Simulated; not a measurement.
# SmZn, a composed functional +U: a self-consistent calculation at fixed positions

Program: an electronic-structure code (development build), plane waves with its own PAW datasets. The cell is a known structure type with other elements put in, then strained and with its atoms displaced. It was generated, and needn't be a real material.

## Input

Lengths are in Å, energies in eV and positions fractional. Keys for the starting density, mixing and convergence are left out.

```yaml
crystal:
  lattice:
    - [3.715639, 0.013494, 0.008394]
    - [0.013494, 3.736214, -0.00541]
    - [0.008394, -0.00541, 3.7007]
  atoms:
    - { symbol: Sm, position: [0.5039, 0.525426, 0.508312] }
    - { symbol: Zn, position: [0.996725, 0.001323, 0.996324] }
kpoints:
  mp_grid: { grid: [5, 5, 5], shift: [0.5, 0.0, 0.0] }
magnetization:
  spin_polarized: true
scf:
  occupations: { method: fermi_dirac }
hamiltonian:
  pseudopotentials: { kind: paw }
  xc:
    exchange: { pbe: { weight: 1.0, kappa: 1.135, mu: 0.2575 } }
    correlation: { pbe: { weight: 1.0, beta: 0.0365 } }
  hubbard: { projectors: atomic, sites: [{ species: Sm, l: f, u_eff: 3.56 }] }
basis:
  ecutwfc: 420
```

## Result

- Free energy: -11662.2710 eV per cell, -5831.1355 eV per atom (its zero depends on the PAW datasets)
- Energy extrapolated to zero smearing: -11662.2462 eV per cell
- Valence electrons: 28
- k-points at the start of the run: 63
- Spin: collinear
- Total spin moment of the cell: about 6.2 μB

Electrons near each atom are the smooth valence density's integral over a sphere (radii in Å: Sm 1.40, Zn 1.40). The spheres may overlap, only waves up to 11 Å⁻¹ are summed, and the values aren't ionic charges. The spin moments are the program's own, from other spheres that don't overlap.

| Atom | Electrons | Spin moment, μB |
|---|---|---|
| Sm 1 | 13.86 | 5.86 |
| Zn 2 | 11.21 | 0.04 |

Eigenvalues of the Hubbard occupation matrices (spin up; spin down):

- Sm 1 4f: 0.01 0.96 0.97 0.98 0.99 0.99 0.99; 0.00 0.00 0.00 0.00 0.00 0.00 0.00

Long-wave Fourier components of the smooth valence density, as its integral over the cell times exp(-iG·r), in electrons:

| h k l | d, Å | Re | Im |
|---|---|---|---|
| 0 1 0 | 3.736 | -0.95 | 1.60 |
| 1 0 0 | 3.716 | -1.07 | 0.45 |
| 0 0 1 | 3.701 | -1.04 | 0.77 |
| 1 1 0 | 2.644 | 15.4 | -1.32 |
| 0 1 -1 | 2.633 | 15.5 | -1.07 |
| 1 0 1 | 2.628 | 15.5 | -0.25 |
| 0 1 1 | 2.625 | 15.3 | -1.50 |
| 1 -1 0 | 2.625 | 15.4 | 1.26 |
| 1 0 -1 | 2.616 | 15.4 | 0.19 |
| 1 1 1 | 2.153 | 0.86 | 1.65 |
| 1 1 -1 | 2.150 | 0.76 | 0.72 |
| 1 -1 1 | 2.146 | 0.73 | -0.15 |
| 1 -1 -1 | 2.136 | 0.84 | -1.07 |
| 0 2 0 | 1.868 | 10.4 | -1.54 |

This state isn't known to be the ground state. An open f shell has many self-consistent states, and a run often ends in a higher one.
